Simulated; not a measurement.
# ZnBi2O6, PBE: a self-consistent calculation at fixed positions

Program: an electronic-structure code (development build), plane waves with its own PAW datasets. The cell is a known structure type with other elements put in, at an estimated volume. It was generated, and needn't be a real material.

## Input

Lengths are in Å, energies in eV and positions fractional. Keys for the starting density, mixing and convergence are left out.

```yaml
crystal:
  lattice:
    - [2.620708, 4.539199, 0.0]
    - [-2.620708, 4.539199, 0.0]
    - [0.0, 0.0, 5.051648]
  atoms:
    - { symbol: Zn, position: [0.0, 0.0, 0.0] }
    - { symbol: Bi, position: [0.33333, 0.33334, 0.5] }
    - { symbol: Bi, position: [0.66667, 0.66666, 0.5] }
    - { symbol: O, position: [0.6278, 0.3722, 0.2764] }
    - { symbol: O, position: [0.0, 0.6278, 0.2764] }
    - { symbol: O, position: [0.3722, 0.0, 0.2764] }
    - { symbol: O, position: [0.0, 0.3722, 0.7236] }
    - { symbol: O, position: [0.3722, 0.6278, 0.7236] }
    - { symbol: O, position: [0.6278, 0.0, 0.7236] }
kpoints:
  mp_grid: { grid: [4, 4, 4], shift: [0.0, 0.0, 0.0] }
magnetization:
  spin_polarized: false
scf:
  occupations: { method: fermi_dirac }
  lower_state_search: "off"
hamiltonian:
  pseudopotentials: { kind: paw }
  xc: pbe
basis:
  ecutwfc: 420
```

## Result

- Free energy: -31506.5505 eV per cell, -3500.7278 eV per atom (its zero depends on the PAW datasets)
- Energy extrapolated to zero smearing: -31506.5495 eV per cell
- Valence electrons: 78
- k-points at the start of the run: 13
- Spin: not polarised

Electrons near each atom are the smooth valence density's integral over a sphere (radii in Å: Zn 1.40, Bi 1.40, O 0.95). The spheres may overlap, only waves up to 11 Å⁻¹ are summed, and the values aren't ionic charges.

| Atom | Electrons |
|---|---|
| Zn 1 | 10.58 |
| Bi 2 | 13.76 |
| Bi 3 | 13.76 |
| O 4 | 5.75 |
| O 5 | 5.75 |
| O 6 | 5.75 |
| O 7 | 5.75 |
| O 8 | 5.75 |
| O 9 | 5.75 |

Long-wave Fourier components of the smooth valence density, as the integral over the cell of the density times exp(-iG·r), in electrons:

| h k l | d, Å | Re | Im |
|---|---|---|---|
| 0 0 1 | 5.052 | -17.9 | 0.00 |
| 0 1 0 | 4.539 | -5.04 | 0.00 |
| 1 0 0 | 4.539 | -5.04 | 0.00 |
| 1 1 0 | 4.539 | -5.04 | 0.00 |
| 0 1 1 | 3.376 | 18.0 | 0.00 |
| 0 1 -1 | 3.376 | 18.0 | 0.00 |
| 1 0 1 | 3.376 | 18.0 | 0.00 |
| 1 0 -1 | 3.376 | 18.0 | 0.00 |
| 1 1 1 | 3.376 | 18.0 | 0.00 |
| 1 1 -1 | 3.376 | 18.0 | 0.00 |
| 1 2 0 | 2.621 | 9.51 | 0.00 |
| 1 -1 0 | 2.621 | 9.51 | 0.00 |
| 2 1 0 | 2.621 | 9.51 | 0.00 |
| 0 0 2 | 2.526 | -1.76 | 0.00 |

This state isn't known to be the ground state.
